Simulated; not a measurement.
# Lu4Ru4B8, a composed functional: a self-consistent calculation at fixed positions

Program: an electronic-structure code (development build), plane waves with its own PAW datasets. The cell is strained, with displaced atoms. It was generated, and needn't be a real material.

## Input

Lengths are in Å, energies in eV and positions fractional. Keys for the starting density, mixing and convergence are left out.

```yaml
crystal:
  lattice:
    - [5.918642, -0.119831, -0.10826]
    - [-0.107866, 5.326853, -0.033966]
    - [-0.117112, -0.040819, 6.190418]
  atoms:
    - { symbol: Lu, position: [0.017668, 0.255391, 0.171068] }
    - { symbol: Lu, position: [0.471014, 0.734842, 0.6572] }
    - { symbol: Lu, position: [0.49212, 0.255458, 0.347987] }
    - { symbol: Lu, position: [0.014587, 0.766248, 0.832057] }
    - { symbol: Ru, position: [0.189744, 0.226737, 0.674683] }
    - { symbol: Ru, position: [0.277305, 0.768693, 0.205503] }
    - { symbol: Ru, position: [0.676138, 0.293579, 0.823073] }
    - { symbol: Ru, position: [0.816954, 0.77363, 0.304984] }
    - { symbol: B, position: [0.360722, 0.063102, 0.968292] }
    - { symbol: B, position: [0.14819, 0.910049, 0.445676] }
    - { symbol: B, position: [0.894548, 0.387742, 0.53843] }
    - { symbol: B, position: [0.655983, 0.570167, 0.043322] }
    - { symbol: B, position: [0.641224, 0.943947, 0.044747] }
    - { symbol: B, position: [0.87086, 0.075147, 0.539235] }
    - { symbol: B, position: [0.133053, 0.612806, 0.482283] }
    - { symbol: B, position: [0.370599, 0.415138, 0.954729] }
kpoints:
  mp_grid: { grid: [3, 4, 3], shift: [0.0, 0.0, 0.0] }
magnetization:
  spin_polarized: false
scf:
  occupations: { method: fermi_dirac }
  lower_state_search: "off"
hamiltonian:
  pseudopotentials: { kind: paw }
  xc: { exchange: { b88: 0.61, slater: 0.39 }, correlation: lyp }
basis:
  ecutwfc: 420
```

## Result

- Free energy: -82970.5949 eV per cell, -5185.6622 eV per atom (its zero depends on the PAW datasets)
- Energy extrapolated to zero smearing: -82970.4733 eV per cell
- Valence electrons: 188
- k-points at the start of the run: 19
- Spin: not polarised

Electrons near each atom are the smooth valence density's integral over a sphere (radii in Å: Lu 1.40, Ru 1.40, B 1.15). The spheres may overlap, only waves up to 11 Å⁻¹ are summed, and the values aren't ionic charges.

| Atom | Electrons |
|---|---|
| Lu 1 | 23.14 |
| Lu 2 | 23.19 |
| Lu 3 | 23.13 |
| Lu 4 | 23.18 |
| Ru 5 | 15.64 |
| Ru 6 | 15.70 |
| Ru 7 | 15.52 |
| Ru 8 | 15.55 |
| B 9 | 3.09 |
| B 10 | 3.76 |
| B 11 | 3.22 |
| B 12 | 3.12 |
| B 13 | 2.95 |
| B 14 | 3.21 |
| B 15 | 3.45 |
| B 16 | 3.08 |

Long-wave Fourier components of the smooth valence density, as its integral over the cell times exp(-iG·r), in electrons:

| h k l | d, Å | Re | Im |
|---|---|---|---|
| 0 0 1 | 6.187 | -4.74 | -1.52 |
| 1 0 0 | 5.912 | 3.02 | -11.4 |
| 0 1 0 | 5.323 | 1.30 | 0.15 |
| 1 0 -1 | 4.357 | 23.7 | 7.96 |
| 1 0 1 | 4.196 | 26.3 | 0.46 |
| 0 1 -1 | 4.064 | 21.7 | 3.56 |
| 1 -1 0 | 4.039 | 3.09 | -8.27 |
| 0 1 1 | 4.007 | -22.7 | -3.56 |
| 1 1 0 | 3.878 | 9.34 | -0.04 |
| 1 -1 -1 | 3.405 | -12.8 | -2.88 |
| 1 -1 1 | 3.359 | -5.76 | -4.67 |
| 1 1 -1 | 3.339 | 4.41 | -9.61 |
| 1 1 1 | 3.235 | 10.7 | 9.26 |
| 0 0 2 | 3.093 | -49.0 | 1.34 |

This state isn't known to be the ground state.
